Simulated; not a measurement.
# Cs2SbAgCl6, PBE: a self-consistent calculation at fixed positions

Program: an electronic-structure code (development build), plane waves with its own PAW datasets. The cell is strained, with displaced atoms. It was generated, and needn't be a real material.

## Input

Lengths are in Å, energies in eV and positions fractional. Keys for the starting density, mixing and convergence are left out.

```yaml
crystal:
  lattice:
    - [0.000444, 5.363804, 5.362842]
    - [5.363524, 0.000646, 5.36264]
    - [5.363216, 5.363295, 0.000953]
  atoms:
    - { symbol: Cs, position: [0.201061, 0.319815, 0.215998] }
    - { symbol: Cs, position: [0.758012, 0.752635, 0.762168] }
    - { symbol: Sb, position: [0.957645, 0.981387, 0.038985] }
    - { symbol: Ag, position: [0.526085, 0.512342, 0.47782] }
    - { symbol: Cl, position: [0.788436, 0.252101, 0.274634] }
    - { symbol: Cl, position: [0.22116, 0.810184, 0.201679] }
    - { symbol: Cl, position: [0.233516, 0.776488, 0.803258] }
    - { symbol: Cl, position: [0.763233, 0.251756, 0.766863] }
    - { symbol: Cl, position: [0.262173, 0.245251, 0.737939] }
    - { symbol: Cl, position: [0.751087, 0.729645, 0.275951] }
kpoints:
  mp_grid: { grid: [3, 3, 3], shift: [0.0, 0.0, 0.0] }
magnetization:
  spin_polarized: false
scf:
  occupations: { method: fermi_dirac }
  lower_state_search: "off"
hamiltonian:
  pseudopotentials: { kind: paw }
  xc: pbe
basis:
  ecutwfc: 420
```

## Result

- Free energy: -31904.9094 eV per cell, -3190.4909 eV per atom (its zero depends on the PAW datasets)
- Energy extrapolated to zero smearing: -31904.9094 eV per cell
- Valence electrons: 94
- k-points at the start of the run: 14
- Spin: not polarised

Electrons near each atom are the smooth valence density's integral over a sphere (radii in Å: Cs 1.40, Sb 1.40, Ag 1.40, Cl 1.28). The spheres may overlap, only waves up to 11 Å⁻¹ are summed, and the values aren't ionic charges.

| Atom | Electrons |
|---|---|
| Cs 1 | 6.70 |
| Cs 2 | 6.67 |
| Sb 3 | 13.07 |
| Ag 4 | 17.95 |
| Cl 5 | 6.24 |
| Cl 6 | 6.30 |
| Cl 7 | 6.26 |
| Cl 8 | 6.24 |
| Cl 9 | 6.17 |
| Cl 10 | 6.33 |

Long-wave Fourier components of the smooth valence density, as its integral over the cell times exp(-iG·r), in electrons:

| h k l | d, Å | Re | Im |
|---|---|---|---|
| 1 1 1 | 6.193 | -3.65 | 3.30 |
| 1 0 0 | 6.193 | 1.08 | 6.30 |
| 0 1 0 | 6.192 | -4.59 | 2.56 |
| 0 0 1 | 6.192 | -0.56 | -5.16 |
| 1 0 1 | 5.363 | 28.8 | -8.50 |
| 0 1 1 | 5.363 | 28.6 | 4.43 |
| 1 1 0 | 5.362 | 26.2 | -2.07 |
| 2 1 1 | 3.792 | 21.8 | -2.63 |
| 1 1 2 | 3.792 | 26.3 | 4.43 |
| 1 -1 0 | 3.792 | 23.9 | -0.26 |
| 1 2 1 | 3.792 | 24.2 | -0.73 |
| 1 0 -1 | 3.792 | 22.8 | -0.75 |
| 0 1 -1 | 3.792 | 23.5 | 0.88 |
| 2 1 2 | 3.234 | -4.43 | 3.61 |

This state isn't known to be the ground state.
